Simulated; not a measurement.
# P2N2Br2, PBE: a self-consistent calculation at fixed positions

Program: an electronic-structure code (development build), plane waves with its own PAW datasets. The cell is a known structure type with other elements put in, then strained and with its atoms displaced. It was generated, and needn't be a real material.

## Input

Lengths are in Å, energies in eV and positions fractional. Keys for the starting density, mixing and convergence are left out.

```yaml
crystal:
  lattice:
    - [3.990244, -0.01089, 0.007159]
    - [-0.009287, 3.403824, 0.002123]
    - [0.01519, 0.005282, 8.487001]
  atoms:
    - { symbol: P, position: [0.023802, 0.503851, 0.062968] }
    - { symbol: P, position: [0.505359, 0.996032, 0.916918] }
    - { symbol: "N", position: [0.99792, 0.993383, 0.940851] }
    - { symbol: "N", position: [0.442085, 0.486743, 0.078911] }
    - { symbol: Br, position: [0.984235, 0.969237, 0.312111] }
    - { symbol: Br, position: [0.476192, 0.483866, 0.682705] }
kpoints:
  mp_grid: { grid: [5, 5, 2], shift: [0.5, 0.5, 0.5] }
magnetization:
  spin_polarized: false
scf:
  occupations: { method: fermi_dirac }
  lower_state_search: "off"
hamiltonian:
  pseudopotentials: { kind: paw }
  xc: pbe
basis:
  ecutwfc: 420
```

## Result

- Free energy: -7842.7633 eV per cell, -1307.1272 eV per atom (its zero depends on the PAW datasets)
- Energy extrapolated to zero smearing: -7842.7252 eV per cell
- Valence electrons: 34
- k-points at the start of the run: 25
- Spin: not polarised

Electrons near each atom are the smooth valence density's integral over a sphere (radii in Å: P 1.39, N 1.02, Br 1.40). The spheres may overlap, only waves up to 11 Å⁻¹ are summed, and the values aren't ionic charges.

| Atom | Electrons |
|---|---|
| P 1 | 5.27 |
| P 2 | 4.57 |
| N 3 | 4.86 |
| N 4 | 4.87 |
| Br 5 | 5.95 |
| Br 6 | 5.98 |

Long-wave Fourier components of the smooth valence density, as its integral over the cell times exp(-iG·r), in electrons:

| h k l | d, Å | Re | Im |
|---|---|---|---|
| 0 0 1 | 8.487 | 11.3 | -0.19 |
| 0 0 2 | 4.244 | 2.29 | -0.43 |
| 1 0 0 | 3.990 | 0.24 | -1.87 |
| 1 0 1 | 3.616 | 0.61 | -6.95 |
| 1 0 -1 | 3.606 | 0.54 | 4.28 |
| 0 1 0 | 3.404 | -0.02 | 0.27 |
| 0 1 1 | 3.161 | 0.82 | -1.29 |
| 0 1 -1 | 3.158 | -0.46 | 0.99 |
| 1 0 2 | 2.912 | -0.75 | 5.47 |
| 1 0 -2 | 2.902 | 2.50 | -6.82 |
| 0 0 3 | 2.829 | 6.88 | -0.03 |
| 0 1 2 | 2.657 | -0.55 | 9.40 |
| 0 1 -2 | 2.654 | 1.03 | -9.69 |
| 1 -1 0 | 2.597 | 7.68 | 0.83 |

This state isn't known to be the ground state.
